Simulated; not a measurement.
# PbF5BZn, a composed functional: a self-consistent calculation at fixed positions

Program: an electronic-structure code (development build), plane waves with its own PAW datasets. The cell is a crystal's, with a point defect. It was generated, and needn't be a real material.

## Input

Lengths are in Å, energies in eV and positions fractional. Keys for the starting density, mixing and convergence are left out.

```yaml
crystal:
  lattice:
    - [2.663773, 4.500063, 0.007158]
    - [-2.643702, 4.488475, 0.009762]
    - [-0.009047, -2.987333, 4.701427]
  atoms:
    - { symbol: Pb, position: [0.499896, 0.506948, 0.499505] }
    - { symbol: F, position: [0.237139, 0.601828, 0.747707] }
    - { symbol: F, position: [0.89065, 0.241084, 0.747916] }
    - { symbol: F, position: [0.632235, 0.921684, 0.781455] }
    - { symbol: B, position: [0.744635, 0.38924, 0.239977] }
    - { symbol: F, position: [0.104207, 0.75824, 0.245632] }
    - { symbol: F, position: [0.376707, 0.091911, 0.230174] }
    - { symbol: Zn, position: [0.00253, 0.988246, 0.992907] }
kpoints:
  mp_grid: { grid: [3, 3, 2], shift: [0, 0, 0] }
magnetization:
  spin_polarized: false
scf:
  occupations: { method: fermi_dirac }
hamiltonian:
  pseudopotentials: { kind: paw }
  xc:
    exchange: pbe
    correlation: pbe
    exx: [{ coeff: 0.399, omega: 0.905 }, { coeff: 0.031 }]
total_charge: -1
basis:
  ecutwfc: 420
```

## Result

The hybrid ran on the mesh above. Its free energy and density were then corrected to a 4×4×4 mesh, by adding the change that a PBE run showed between the two meshes.

- Free energy: -19413.1894 eV per cell, -2426.6487 eV per atom (its zero depends on the PAW datasets)
- Valence electrons: 65
- k-points at the start of the run: 10
- Spin: not polarised

Electrons near each atom are the smooth valence density's integral over a sphere (radii in Å: Pb 1.40, F 0.96, B 1.15, Zn 1.40). The spheres may overlap, only waves up to 11 Å⁻¹ are summed, and the values aren't ionic charges.

| Atom | Electrons |
|---|---|
| Pb 1 | 12.39 |
| F 2 | 6.78 |
| F 3 | 6.81 |
| F 4 | 6.81 |
| B 5 | 2.53 |
| F 6 | 6.81 |
| F 7 | 6.79 |
| Zn 8 | 12.15 |

Long-wave Fourier components of the smooth valence density, as its integral over the cell times exp(-iG·r), in electrons:

| h k l | d, Å | Re | Im |
|---|---|---|---|
| 0 0 1 | 4.707 | 1.95 | 4.47 |
| 1 0 0 | 4.357 | 1.53 | -3.88 |
| 0 1 0 | 4.344 | 4.95 | 3.06 |
| 1 1 -1 | 4.278 | -1.22 | -1.60 |
| 1 0 -1 | 3.840 | 25.6 | -0.88 |
| 0 1 -1 | 3.826 | 18.8 | 3.35 |
| 1 1 0 | 3.798 | 19.1 | 4.84 |
| 1 0 1 | 2.797 | 6.42 | 1.20 |
| 0 1 1 | 2.796 | 17.9 | -2.33 |
| 1 1 -2 | 2.771 | 14.8 | -3.95 |
| 1 -1 0 | 2.654 | 2.05 | 2.62 |
| 2 1 -1 | 2.614 | 1.51 | -3.61 |
| 1 2 -1 | 2.604 | 0.84 | 4.15 |
| 1 0 -2 | 2.403 | 2.27 | 4.08 |

This state isn't known to be the ground state.
